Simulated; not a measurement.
# Tb2Zn2, r2SCAN: a self-consistent calculation at fixed positions

Program: an electronic-structure code (development build), plane waves with its own PAW datasets. The cell matches entry 1527842 of the Crystallography Open Database, at 1.043 times its volume per atom.

## Input

Lengths are in Å, energies in eV and positions fractional. Keys for the starting density, mixing and convergence are left out.

```yaml
crystal:
  lattice:
    - [3.61165211, 3.61165211, 0.0]
    - [3.61165211, -3.61165211, 0.0]
    - [0.0, 0.0, 3.61165211]
  atoms:
    - { symbol: Tb, position: [0.0, 0.0, 0.0], spin: 6.0 }
    - { symbol: Tb, position: [0.5, 0.5, 0.0], spin: 6.0 }
    - { symbol: Zn, position: [0.0, 0.5, 0.5] }
    - { symbol: Zn, position: [0.5, 0.0, 0.5] }
kpoints:
  mp_grid: { grid: [4, 4, 5], shift: [0.0, 0.0, 0.0] }
magnetization:
  spin_polarized: true
scf:
  occupations: { method: fermi_dirac, width: 0.016 }
hamiltonian:
  pseudopotentials: { kind: paw }
  xc: r2scan
basis:
  ecutwfc: 500
```

## Result

- Free energy: -26566.6150 eV per cell, -6641.6537 eV per atom (its zero depends on the PAW datasets)
- Energy extrapolated to zero smearing: -26566.6139 eV per cell
- Valence electrons: 62
- k-points at the start of the run: 42 (the crystal's symmetry wasn't imposed)
- Spin: collinear
- Total spin moment of the cell: about 13.1 μB

Electrons near each atom are the smooth valence density's integral over a sphere (radii in Å: Tb 1.40, Zn 1.40). The spheres may overlap, only waves up to 11 Å⁻¹ are summed, and the values aren't ionic charges. The spin moments are the program's own, from other spheres that don't overlap.

| Atom | Electrons | Spin moment, μB |
|---|---|---|
| Tb 1 | 16.72 | 6.24 |
| Tb 2 | 16.72 | 6.24 |
| Zn 3 | 11.18 | 0.01 |
| Zn 4 | 11.18 | 0.01 |

Long-wave Fourier components of the smooth valence density, as its integral over the cell times exp(-iG·r), in electrons:

| h k l | d, Å | Re | Im |
|---|---|---|---|
| 1 1 0 | 3.612 | 7.42 | 0.00 |
| 0 0 1 | 3.612 | 7.39 | 0.00 |
| 1 -1 0 | 3.612 | 7.42 | 0.00 |
| 2 0 0 | 2.554 | 35.2 | 0.00 |
| 0 2 0 | 2.554 | 35.2 | 0.00 |
| 1 1 1 | 2.554 | 35.2 | 0.00 |
| 1 1 -1 | 2.554 | 35.2 | 0.00 |
| 1 -1 1 | 2.554 | 35.2 | 0.00 |
| 1 -1 -1 | 2.554 | 35.2 | 0.00 |
| 2 0 1 | 2.085 | 3.14 | 0.00 |
| 2 0 -1 | 2.085 | 3.14 | 0.00 |
| 0 2 1 | 2.085 | 3.14 | 0.00 |
| 0 2 -1 | 2.085 | 3.14 | 0.00 |
| 2 2 0 | 1.806 | 24.8 | 0.00 |

This state isn't known to be the ground state. An open f shell has many self-consistent states, and a run often ends in a higher one.
